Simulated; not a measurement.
# Ir3YB2, r2SCAN: a self-consistent calculation at fixed positions

Program: an electronic-structure code (development build), plane waves with its own PAW datasets. The cell is a known structure type with other elements put in, at an estimated volume. It was generated, and needn't be a real material.

## Input

Lengths are in Å, energies in eV and positions fractional. Keys for the starting density, mixing and convergence are left out.

```yaml
crystal:
  lattice:
    - [2.71538, 4.703174, 0.0]
    - [-2.71538, 4.703174, 0.0]
    - [0.0, 0.0, 3.058197]
  atoms:
    - { symbol: Ir, position: [0.5, 0.5, 0.5] }
    - { symbol: Ir, position: [0.5, 0.0, 0.5] }
    - { symbol: Ir, position: [0.0, 0.5, 0.5] }
    - { symbol: "Y", position: [0.0, 0.0, 0.0] }
    - { symbol: B, position: [0.3333, 0.3334, 0.0] }
    - { symbol: B, position: [0.6666, 0.6667, 0.0] }
kpoints:
  mp_grid: { grid: [4, 4, 6], shift: [0.0, 0.0, 0.5] }
magnetization:
  spin_polarized: false
scf:
  occupations: { method: fermi_dirac, width: 0.0201 }
  lower_state_search: "off"
hamiltonian:
  pseudopotentials: { kind: paw }
  xc: r2scan
basis:
  ecutwfc: 500
```

## Result

- Free energy: -40023.5528 eV per cell, -6670.5921 eV per atom (its zero depends on the PAW datasets)
- Energy extrapolated to zero smearing: -40023.5510 eV per cell
- Valence electrons: 68
- k-points at the start of the run: 21
- Spin: not polarised

Electrons near each atom are the smooth valence density's integral over a sphere (radii in Å: Ir 1.40, Y 1.40, B 1.15). The spheres may overlap, only waves up to 11 Å⁻¹ are summed, and the values aren't ionic charges.

| Atom | Electrons |
|---|---|
| Ir 1 | 16.46 |
| Ir 2 | 16.46 |
| Ir 3 | 16.46 |
| Y 4 | 8.94 |
| B 5 | 3.28 |
| B 6 | 3.28 |

Long-wave Fourier components of the smooth valence density, as the integral over the cell of the density times exp(-iG·r), in electrons:

| h k l | d, Å | Re | Im |
|---|---|---|---|
| 0 1 0 | 4.703 | -7.90 | 0.00 |
| 1 0 0 | 4.703 | -7.90 | 0.00 |
| 1 1 0 | 4.703 | -7.90 | 0.00 |
| 0 0 1 | 3.058 | -22.3 | 0.00 |
| 1 -1 0 | 2.715 | -2.30 | 0.00 |
| 1 2 0 | 2.715 | -2.30 | 0.00 |
| 2 1 0 | 2.715 | -2.30 | 0.00 |
| 0 1 1 | 2.564 | 11.6 | 0.00 |
| 0 1 -1 | 2.564 | 11.6 | 0.00 |
| 1 0 1 | 2.564 | 11.6 | 0.00 |
| 1 0 -1 | 2.564 | 11.6 | 0.00 |
| 1 1 1 | 2.564 | 11.6 | 0.00 |
| 1 1 -1 | 2.564 | 11.6 | 0.00 |
| 0 2 0 | 2.352 | 25.1 | 0.00 |

This state isn't known to be the ground state.
